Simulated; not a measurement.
# Sb2Au5, a composed functional: a self-consistent calculation at fixed positions

Program: an electronic-structure code (development build), plane waves with its own PAW datasets. The system is an isolated atom, molecule or cluster in a periodic box.

## Input

Lengths are in Å, energies in eV and positions fractional. Keys for the starting density, mixing and convergence are left out.

```yaml
crystal:
  lattice:
    - [13.598176, 0.0, 0.0]
    - [0.0, 13.084579, 0.0]
    - [0.0, 0.0, 11.549239]
  atoms:
    - { symbol: Sb, position: [0.436370449, 0.67844134, 0.538408121] }
    - { symbol: Au, position: [0.309413521, 0.549015858, 0.604995642] }
    - { symbol: Au, position: [0.341689533, 0.60769589, 0.364306221] }
    - { symbol: Au, position: [0.497311486, 0.501457297, 0.503662898] }
    - { symbol: Sb, position: [0.564117191, 0.32155866, 0.447397932] }
    - { symbol: Au, position: [0.690586479, 0.456725935, 0.385602879] }
    - { symbol: Au, position: [0.661187543, 0.396923256, 0.635693779] }
kpoints:
  mp_grid: { grid: [1, 1, 1], shift: [0.0, 0.0, 0.0] }
magnetization:
  spin_polarized: false
scf:
  occupations: { method: cold, width: 0.0184 }
  lower_state_search: "off"
hamiltonian:
  pseudopotentials: { kind: paw }
  xc:
    exchange: { pbe: { weight: 1.0, kappa: 1.211, mu: 0.2563 } }
    correlation: lyp
total_charge: 1
basis:
  ecutwfc: 420
```

## Result

- Free energy: -79060.3393 eV per cell, -11294.3342 eV per atom (its zero depends on the PAW datasets)
- Energy extrapolated to zero smearing: -79060.3393 eV per cell
- Valence electrons: 124
- k-points at the start of the run: 1
- Spin: not polarised

Electrons near each atom are the smooth valence density's integral over a sphere (radii in Å: Sb 1.40, Au 1.40). The spheres may overlap, only waves up to 11 Å⁻¹ are summed, and the values aren't ionic charges.

| Atom | Electrons |
|---|---|
| Sb 1 | 13.12 |
| Au 2 | 17.71 |
| Au 3 | 17.70 |
| Au 4 | 17.92 |
| Sb 5 | 12.99 |
| Au 6 | 17.68 |
| Au 7 | 17.62 |

Long-wave Fourier components of the smooth valence density, as its integral over the cell times exp(-iG·r), in electrons:

| h k l | d, Å | Re | Im |
|---|---|---|---|
| 1 0 0 | 13.598 | -78.1 | -0.08 |
| 0 1 0 | 13.085 | -95.0 | 1.21 |
| 0 0 1 | 11.549 | -97.5 | -1.66 |
| 1 1 0 | 9.428 | 94.9 | -1.12 |
| 1 -1 0 | 9.428 | 19.0 | 0.48 |
| 1 0 1 | 8.803 | 66.1 | 2.06 |
| 1 0 -1 | 8.803 | 63.1 | -0.25 |
| 0 1 1 | 8.659 | 77.1 | -0.67 |
| 0 1 -1 | 8.659 | 70.9 | -2.16 |
| 1 1 1 | 7.304 | -78.5 | -0.43 |
| 1 1 -1 | 7.304 | -70.8 | 1.31 |
| 1 -1 1 | 7.304 | -22.1 | -1.33 |
| 1 -1 -1 | 7.304 | -15.3 | -1.58 |
| 2 0 0 | 6.799 | -4.07 | 0.80 |

This state isn't known to be the ground state.
